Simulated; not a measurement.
# Si2ThOs2, LDA with spin-orbit coupling: a self-consistent calculation at fixed positions

Program: an electronic-structure code (development build), plane waves with its own PAW datasets. The cell matches entry 1538228 of the Crystallography Open Database, at 1.029 times its volume per atom.

## Input

Lengths are in Å, energies in eV and positions fractional. Keys for the starting density, mixing and convergence are left out.

```yaml
crystal:
  lattice:
    - [-2.11492061, 2.11492061, 4.95199445]
    - [2.11492061, -2.11492061, 4.95199445]
    - [2.11492061, 2.11492061, -4.95199445]
  atoms:
    - { symbol: Si, position: [0.375, 0.375, 0.0] }
    - { symbol: Si, position: [0.625, 0.625, 0.0] }
    - { symbol: Th, position: [0.0, 0.0, 0.0] }
    - { symbol: Os, position: [0.75, 0.25, 0.5], spin: 2, spin_axis: [0.36558, 0.36558, -0.85598] }
    - { symbol: Os, position: [0.25, 0.75, 0.5], spin: 2, spin_axis: [0.36558, 0.36558, -0.85598] }
kpoints:
  mp_grid: { grid: [5, 5, 6], shift: [0.0, 0.0, 0.0] }
magnetization:
  noncollinear: true
  spin_orbit: true
scf:
  occupations: { method: fermi_dirac }
hamiltonian:
  pseudopotentials: { kind: paw_fr }
  xc: lda
basis:
  ecutwfc: 420
```

## Result

- Free energy: -36456.5227 eV per cell, -7291.3045 eV per atom (its zero depends on the PAW datasets)
- Energy extrapolated to zero smearing: -36456.4760 eV per cell
- Valence electrons: 52
- k-points at the start of the run: 48
- Spin: spinor wavefunctions, with every site's spin moment under 0.01 μB

Electrons near each atom are the smooth valence density's integral over a sphere (radii in Å: Si 1.40, Th 1.40, Os 1.40). The spheres may overlap, only waves up to 11 Å⁻¹ are summed, and the values aren't ionic charges.

| Atom | Electrons |
|---|---|
| Si 1 | 3.95 |
| Si 2 | 3.95 |
| Th 3 | 8.52 |
| Os 4 | 15.06 |
| Os 5 | 15.06 |

Long-wave Fourier components of the smooth valence density, as its integral over the cell times exp(-iG·r), in electrons:

| h k l | d, Å | Re | Im |
|---|---|---|---|
| 1 1 -1 | 4.952 | -18.2 | 0.00 |
| 0 1 0 | 3.890 | 3.22 | 0.00 |
| 0 1 -1 | 3.890 | 3.22 | 0.00 |
| 1 0 0 | 3.890 | 3.22 | 0.00 |
| 1 0 -1 | 3.890 | 3.22 | 0.00 |
| 0 0 1 | 2.991 | -12.3 | 0.00 |
| 1 -1 0 | 2.991 | -12.2 | 0.00 |
| 1 2 -2 | 2.603 | 3.66 | 0.00 |
| 1 2 -1 | 2.603 | 3.66 | 0.00 |
| 2 1 -2 | 2.603 | 3.66 | 0.00 |
| 2 1 -1 | 2.603 | 3.66 | 0.00 |
| 0 2 -1 | 2.560 | 17.6 | 0.00 |
| 1 1 0 | 2.560 | 17.6 | 0.00 |
| 1 1 -2 | 2.560 | 17.6 | 0.00 |

This state isn't known to be the ground state.
